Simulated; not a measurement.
# Si7Sb4, revPBE: a self-consistent calculation at fixed positions

Program: an electronic-structure code (development build), plane waves with its own PAW datasets. The cell is a crystal's, with a point defect. It was generated, and needn't be a real material.

## Input

Lengths are in Å, energies in eV and positions fractional. Keys for the starting density, mixing and convergence are left out.

```yaml
crystal:
  lattice:
    - [3.430601, 3.279312, 0.122669]
    - [5.249244, -1.89224, -4.374806]
    - [-5.186269, 1.530051, -4.149498]
  atoms:
    - { symbol: Si, position: [0.500045, 0.161587, 0.154095] }
    - { symbol: Si, position: [0.00586, 0.670279, 0.637947] }
    - { symbol: Si, position: [0.227286, 0.897881, 0.398399] }
    - { symbol: Si, position: [0.748495, 0.424834, 0.903565] }
    - { symbol: Si, position: [0.997032, 0.344326, 0.324087] }
    - { symbol: Si, position: [0.470955, 0.850261, 0.835835] }
    - { symbol: Si, position: [0.239303, 0.575142, 0.121782] }
    - { symbol: Sb, position: [0.994749, 0.037098, 0.02272] }
    - { symbol: Sb, position: [0.466791, 0.510669, 0.485892] }
    - { symbol: Sb, position: [0.739153, 0.740205, 0.254183] }
    - { symbol: Sb, position: [0.241237, 0.245589, 0.760153] }
kpoints:
  mp_grid: { grid: [4, 3, 3], shift: [0.5, 0.0, 0.0] }
magnetization:
  spin_polarized: false
scf:
  occupations: { method: fermi_dirac }
  lower_state_search: "off"
hamiltonian:
  pseudopotentials: { kind: paw }
  xc: revpbe
basis:
  ecutwfc: 420
```

## Result

- Free energy: -30418.3013 eV per cell, -2765.3001 eV per atom (its zero depends on the PAW datasets)
- Energy extrapolated to zero smearing: -30418.2212 eV per cell
- Valence electrons: 88
- k-points at the start of the run: 18
- Spin: not polarised

Electrons near each atom are the smooth valence density's integral over a sphere (radii in Å: Si 1.40, Sb 1.40). The spheres may overlap, only waves up to 11 Å⁻¹ are summed, and the values aren't ionic charges.

| Atom | Electrons |
|---|---|
| Si 1 | 3.49 |
| Si 2 | 3.39 |
| Si 3 | 3.39 |
| Si 4 | 3.34 |
| Si 5 | 3.46 |
| Si 6 | 3.30 |
| Si 7 | 3.61 |
| Sb 8 | 13.36 |
| Sb 9 | 13.49 |
| Sb 10 | 13.42 |
| Sb 11 | 13.22 |

Long-wave Fourier components of the smooth valence density, as its integral over the cell times exp(-iG·r), in electrons:

| h k l | d, Å | Re | Im |
|---|---|---|---|
| 0 1 0 | 6.626 | -3.56 | -0.31 |
| 0 0 1 | 6.164 | 2.55 | -5.43 |
| 0 1 -1 | 4.833 | 2.38 | -6.57 |
| 1 1 -1 | 4.335 | -1.32 | -0.07 |
| 0 1 1 | 4.250 | 38.1 | -5.88 |
| 1 0 -1 | 4.234 | -1.33 | 3.20 |
| 1 0 0 | 4.176 | 0.54 | -4.37 |
| 1 1 0 | 4.047 | -0.94 | -4.19 |
| 0 2 0 | 3.313 | -1.30 | -5.83 |
| 1 2 -1 | 3.224 | 32.8 | 1.92 |
| 1 1 -2 | 3.194 | 31.3 | 3.09 |
| 1 -1 0 | 3.175 | 31.7 | 3.91 |
| 1 -1 -1 | 3.102 | -1.34 | 2.32 |
| 0 2 -1 | 3.088 | 1.55 | -1.27 |

This state isn't known to be the ground state.
